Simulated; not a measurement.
# S4Cu2Al2, PBE with spin-orbit coupling: a self-consistent calculation at fixed positions

Program: an electronic-structure code (development build), plane waves with its own PAW datasets. The cell is a known structure type with other elements put in, then strained and with its atoms displaced. It was generated, and needn't be a real material.

## Input

Lengths are in Å, energies in eV and positions fractional. Keys for the starting density, mixing and convergence are left out.

```yaml
crystal:
  lattice:
    - [-0.015308, 5.422869, -0.019805]
    - [5.439661, -0.015308, 0.025341]
    - [2.68754, 2.723036, -5.0648]
  atoms:
    - { symbol: S, position: [0.359795, 0.407007, 0.738489] }
    - { symbol: S, position: [0.655665, 0.120689, 0.26487] }
    - { symbol: S, position: [0.817898, 0.850763, 0.777369] }
    - { symbol: S, position: [0.16281, 0.634138, 0.225007] }
    - { symbol: Cu, position: [0.995915, 0.014432, 0.033491], spin: 1, spin_axis: [0.42341, 0.429, -0.79793] }
    - { symbol: Cu, position: [0.746485, 0.243347, 0.526471], spin: 1, spin_axis: [0.42341, 0.429, -0.79793] }
    - { symbol: Al, position: [0.491216, 0.49164, 0.980631] }
    - { symbol: Al, position: [0.226913, 0.695644, 0.523324] }
kpoints:
  mp_grid: { grid: [4, 4, 4], shift: [0.5, 0.0, 0.0] }
magnetization:
  noncollinear: true
  spin_orbit: true
scf:
  occupations: { method: fermi_dirac }
hamiltonian:
  pseudopotentials: { kind: paw_fr }
  xc: pbe
basis:
  ecutwfc: 420
```

## Result

- Free energy: -17938.6880 eV per cell, -2242.3360 eV per atom (its zero depends on the PAW datasets)
- Energy extrapolated to zero smearing: -17938.6880 eV per cell
- Valence electrons: 68
- k-points at the start of the run: 64
- Spin: spinor wavefunctions, with every site's spin moment under 0.01 μB

Electrons near each atom are the smooth valence density's integral over a sphere (radii in Å: S 1.32, Cu 1.40, Al 1.40). The spheres may overlap, only waves up to 11 Å⁻¹ are summed, and the values aren't ionic charges.

| Atom | Electrons |
|---|---|
| S 1 | 5.76 |
| S 2 | 5.53 |
| S 3 | 5.53 |
| S 4 | 5.57 |
| Cu 5 | 18.83 |
| Cu 6 | 18.74 |
| Al 7 | 2.68 |
| Al 8 | 2.54 |

Long-wave Fourier components of the smooth valence density, as the integral over the cell of the density times exp(-iG·r), in electrons:

| h k l | d, Å | Re | Im |
|---|---|---|---|
| 0 0 1 | 5.067 | 0.60 | -0.37 |
| 0 1 0 | 4.812 | 14.8 | -15.7 |
| 1 0 1 | 4.796 | 13.2 | -19.4 |
| 0 1 1 | 4.774 | 16.1 | 10.3 |
| 1 0 0 | 4.767 | 14.1 | 16.4 |
| 1 -1 0 | 3.851 | -0.14 | 5.75 |
| 1 1 1 | 3.830 | -0.42 | -5.40 |
| 1 -1 1 | 3.084 | 29.9 | 6.62 |
| 1 1 0 | 3.057 | 30.4 | 10.7 |
| 1 1 2 | 3.053 | 27.7 | -21.3 |
| 1 -1 -1 | 3.049 | 29.8 | -3.72 |
| 0 1 -1 | 2.882 | 11.5 | 17.1 |
| 1 0 2 | 2.877 | 15.9 | 7.43 |
| 1 0 -1 | 2.858 | 17.0 | -9.75 |

This state isn't known to be the ground state.
